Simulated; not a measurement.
# Yb2Au4, PBE: a self-consistent calculation at fixed positions

Program: an electronic-structure code (development build), plane waves with its own PAW datasets. The cell matches entry 1510478 of the Crystallography Open Database, at 1.030 times its volume per atom.

## Input

Lengths are in Å, energies in eV and positions fractional. Keys for the starting density, mixing and convergence are left out.

```yaml
crystal:
  lattice:
    - [-1.83270454, 1.83270454, 4.48886392]
    - [3.66540907, -3.66540907, 8.97772784]
    - [1.83270454, 1.83270454, -4.48886392]
  atoms:
    - { symbol: Yb, position: [0.0, 0.0, 0.0], spin: 1.0 }
    - { symbol: Yb, position: [0.0, 0.5, 0.0], spin: 1.0 }
    - { symbol: Au, position: [0.325, 0.1625, 0.0] }
    - { symbol: Au, position: [0.325, 0.6625, 0.0] }
    - { symbol: Au, position: [0.675, 0.3375, 0.0] }
    - { symbol: Au, position: [0.675, 0.8375, 0.0] }
kpoints:
  mp_grid: { grid: [5, 3, 7], shift: [0.0, 0.5, 0.5] }
magnetization:
  spin_polarized: true
scf:
  occupations: { method: fermi_dirac, width: 0.0476 }
hamiltonian:
  pseudopotentials: { kind: paw }
  xc: pbe
basis:
  ecutwfc: 420
```

## Result

- Free energy: -80191.5609 eV per cell, -13365.2601 eV per atom (its zero depends on the PAW datasets)
- Energy extrapolated to zero smearing: -80191.5232 eV per cell
- Valence electrons: 124
- k-points at the start of the run: 53
- Spin: collinear
- Total spin moment of the cell: about 0.3 μB

Electrons near each atom are the smooth valence density's integral over a sphere (radii in Å: Yb 1.40, Au 1.40). The spheres may overlap, only waves up to 11 Å⁻¹ are summed, and the values aren't ionic charges. The spin moments are the program's own, from other spheres that don't overlap.

| Atom | Electrons | Spin moment, μB |
|---|---|---|
| Yb 1 | 22.13 | 0.14 |
| Yb 2 | 22.13 | 0.14 |
| Au 3 | 17.90 | 0.00 |
| Au 4 | 17.90 | 0.00 |
| Au 5 | 17.90 | 0.00 |
| Au 6 | 17.90 | 0.00 |

Long-wave Fourier components of the smooth valence density, as its integral over the cell times exp(-iG·r), in electrons:

| h k l | d, Å | Re | Im |
|---|---|---|---|
| 1 2 -1 | 4.489 | 3.91 | 0.00 |
| 1 0 0 | 3.393 | 11.6 | 0.00 |
| 0 2 -1 | 3.393 | 11.6 | 0.00 |
| 1 0 -1 | 3.393 | 11.6 | 0.00 |
| 0 2 0 | 3.393 | 11.6 | 0.00 |
| 0 0 1 | 2.592 | 70.3 | 0.00 |
| 1 -2 0 | 2.592 | 70.3 | 0.00 |
| 2 2 -1 | 2.318 | 62.1 | 0.00 |
| 1 4 -2 | 2.318 | 62.1 | 0.00 |
| 2 2 -2 | 2.318 | 62.1 | 0.00 |
| 1 4 -1 | 2.318 | 62.1 | 0.00 |
| 2 0 -1 | 2.245 | 6.95 | 0.00 |
| 1 2 -2 | 2.245 | 6.95 | 0.00 |
| 1 2 0 | 2.245 | 6.95 | 0.00 |

This state isn't known to be the ground state.
